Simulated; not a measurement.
# Cd2Sr2NiF6Pt, PBE +U: a self-consistent calculation at fixed positions

Program: an electronic-structure code (development build), plane waves with its own PAW datasets. The cell is a stack of two films. It was generated, and needn't be a real material.

## Input

Lengths are in Å, energies in eV and positions fractional. Keys for the starting density, mixing and convergence are left out.

```yaml
crystal:
  lattice:
    - [4.757168, -0.03389, 0.032378]
    - [-0.032299, 4.469201, 0.033259]
    - [0.07971, 0.085908, 11.945099]
  atoms:
    - { symbol: Cd, position: [0.741767, 0.83614, 0.208447] }
    - { symbol: Cd, position: [0.744765, 0.830206, 0.485066] }
    - { symbol: Sr, position: [0.246552, 0.328113, 0.07065] }
    - { symbol: Sr, position: [0.223159, 0.328362, 0.341029] }
    - { symbol: Ni, position: [0.167534, 0.769045, 0.718312] }
    - { symbol: F, position: [0.367991, 0.431581, 0.667592] }
    - { symbol: F, position: [0.621881, 0.391195, 0.896835] }
    - { symbol: F, position: [0.487265, 0.94195, 0.762862] }
    - { symbol: F, position: [0.971749, 0.062104, 0.762524] }
    - { symbol: F, position: [0.146109, 0.626688, 0.913001] }
    - { symbol: F, position: [0.87723, 0.559456, 0.66831] }
    - { symbol: Pt, position: [0.676596, 0.251346, 0.714198] }
kpoints:
  mp_grid: { grid: [4, 4, 2], shift: [0.0, 0.0, 0.5] }
magnetization:
  spin_polarized: true
scf:
  occupations: { method: fermi_dirac }
hamiltonian:
  pseudopotentials: { kind: paw }
  xc: pbe
  hubbard:
    projectors: all-electron-ortho-atomic
    sites: [{ species: Ni, l: d, u_eff: 4.96 }]
basis:
  ecutwfc: 420
```

## Result

- Free energy: -46801.6664 eV per cell, -3900.1389 eV per atom (its zero depends on the PAW datasets)
- Energy extrapolated to zero smearing: -46801.5968 eV per cell
- Valence electrons: 138
- k-points at the start of the run: 16
- Spin: collinear
- Total spin moment of the cell: about 1.8 μB

Electrons near each atom are the smooth valence density's integral over a sphere (radii in Å: Cd 1.40, Sr 1.40, Ni 1.38, F 0.96, Pt 1.40). The spheres may overlap, only waves up to 11 Å⁻¹ are summed, and the values aren't ionic charges. The spin moments are the program's own, from other spheres that don't overlap.

| Atom | Electrons | Spin moment, μB |
|---|---|---|
| Cd 1 | 18.68 | -0.01 |
| Cd 2 | 18.60 | 0.00 |
| Sr 3 | 7.98 | 0.00 |
| Sr 4 | 7.97 | -0.01 |
| Ni 5 | 18.84 | 1.53 |
| F 6 | 6.91 | 0.03 |
| F 7 | 6.62 | 0.01 |
| F 8 | 6.99 | 0.04 |
| F 9 | 7.01 | 0.04 |
| F 10 | 6.64 | 0.04 |
| F 11 | 7.00 | 0.03 |
| Pt 12 | 19.06 | 0.04 |

Eigenvalues of the Hubbard occupation matrices (spin up; spin down):

- Ni 5 3d: 0.98 0.99 1.00 1.00 1.00; 0.12 0.19 0.99 0.99 1.00

Long-wave Fourier components of the smooth valence density, as its integral over the cell times exp(-iG·r), in electrons:

| h k l | d, Å | Re | Im |
|---|---|---|---|
| 0 0 1 | 11.943 | -12.4 | 35.3 |
| 0 0 2 | 5.972 | -40.3 | -14.2 |
| 1 0 0 | 4.756 | 0.67 | 19.0 |
| 0 1 0 | 4.468 | 2.63 | 18.4 |
| 1 0 1 | 4.440 | 8.93 | -14.6 |
| 1 0 -1 | 4.398 | -10.4 | -15.9 |
| 0 1 1 | 4.206 | -1.67 | -18.5 |
| 0 1 -1 | 4.165 | -14.8 | -4.47 |
| 0 0 3 | 3.981 | 4.40 | -22.1 |
| 1 0 2 | 3.745 | 4.00 | 0.13 |
| 1 0 -2 | 3.696 | -6.59 | 1.04 |
| 0 1 2 | 3.603 | -6.09 | -0.94 |
| 0 1 -2 | 3.553 | -14.2 | 0.45 |
| 1 -1 0 | 3.281 | 8.03 | 4.00 |

This state isn't known to be the ground state.
